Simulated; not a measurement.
# F6Cd, HSE06: a self-consistent calculation at fixed positions

Program: an electronic-structure code (development build), plane waves with its own PAW datasets. The system is an isolated atom, molecule or cluster in a periodic box.

## Input

Lengths are in Å, energies in eV and positions fractional. Keys for the starting density, mixing and convergence are left out.

```yaml
crystal:
  lattice:
    - [13.021256, 0.0, 0.0]
    - [0.0, 13.895158, 0.0]
    - [0.0, 0.0, 12.989312]
  atoms:
    - { symbol: F, position: [0.37308059, 0.493750177, 0.397078358] }
    - { symbol: F, position: [0.602459431, 0.492201544, 0.373998094] }
    - { symbol: F, position: [0.500528623, 0.349616598, 0.512150966] }
    - { symbol: F, position: [0.62691941, 0.51063744, 0.599727122] }
    - { symbol: F, position: [0.400334995, 0.506198259, 0.626001906] }
    - { symbol: F, position: [0.502413268, 0.650383402, 0.486672801] }
    - { symbol: Cd, position: [0.500258612, 0.501467279, 0.501537576] }
kpoints:
  mp_grid: { grid: [1, 1, 1], shift: [0, 0, 0] }
magnetization:
  spin_polarized: false
scf:
  occupations: { method: fermi_dirac, width: 0.0264 }
hamiltonian:
  pseudopotentials: { kind: paw }
  xc: hse06
basis:
  ecutwfc: 420
```

## Result

- Free energy: -13089.2376 eV per cell, -1869.8911 eV per atom (its zero depends on the PAW datasets)
- Valence electrons: 62
- k-points at the start of the run: 1
- Spin: not polarised

Electrons near each atom are the smooth valence density's integral over a sphere (radii in Å: F 0.96, Cd 1.40). The spheres may overlap, only waves up to 11 Å⁻¹ are summed, and the values aren't ionic charges.

| Atom | Electrons |
|---|---|
| F 1 | 6.45 |
| F 2 | 6.46 |
| F 3 | 6.46 |
| F 4 | 6.47 |
| F 5 | 6.48 |
| F 6 | 6.48 |
| Cd 7 | 18.71 |

Long-wave Fourier components of the smooth valence density, as its integral over the cell times exp(-iG·r), in electrons:

| h k l | d, Å | Re | Im |
|---|---|---|---|
| 0 1 0 | 13.895 | -55.1 | 0.30 |
| 1 0 0 | 13.021 | -53.9 | 0.26 |
| 0 0 1 | 12.989 | -53.9 | 0.02 |
| 1 1 0 | 9.501 | 47.0 | -0.44 |
| 1 -1 0 | 9.501 | 47.5 | 0.06 |
| 0 1 1 | 9.489 | 47.3 | -0.31 |
| 0 1 -1 | 9.489 | 47.3 | -0.24 |
| 1 0 1 | 9.196 | 47.6 | -0.39 |
| 1 0 -1 | 9.196 | 47.7 | -0.18 |
| 1 1 1 | 7.669 | -41.2 | 0.47 |
| 1 1 -1 | 7.669 | -40.9 | 0.44 |
| 1 -1 1 | 7.669 | -41.2 | 0.20 |
| 1 -1 -1 | 7.669 | -41.8 | -0.23 |
| 0 2 0 | 6.948 | 40.3 | -0.56 |

This state isn't known to be the ground state.
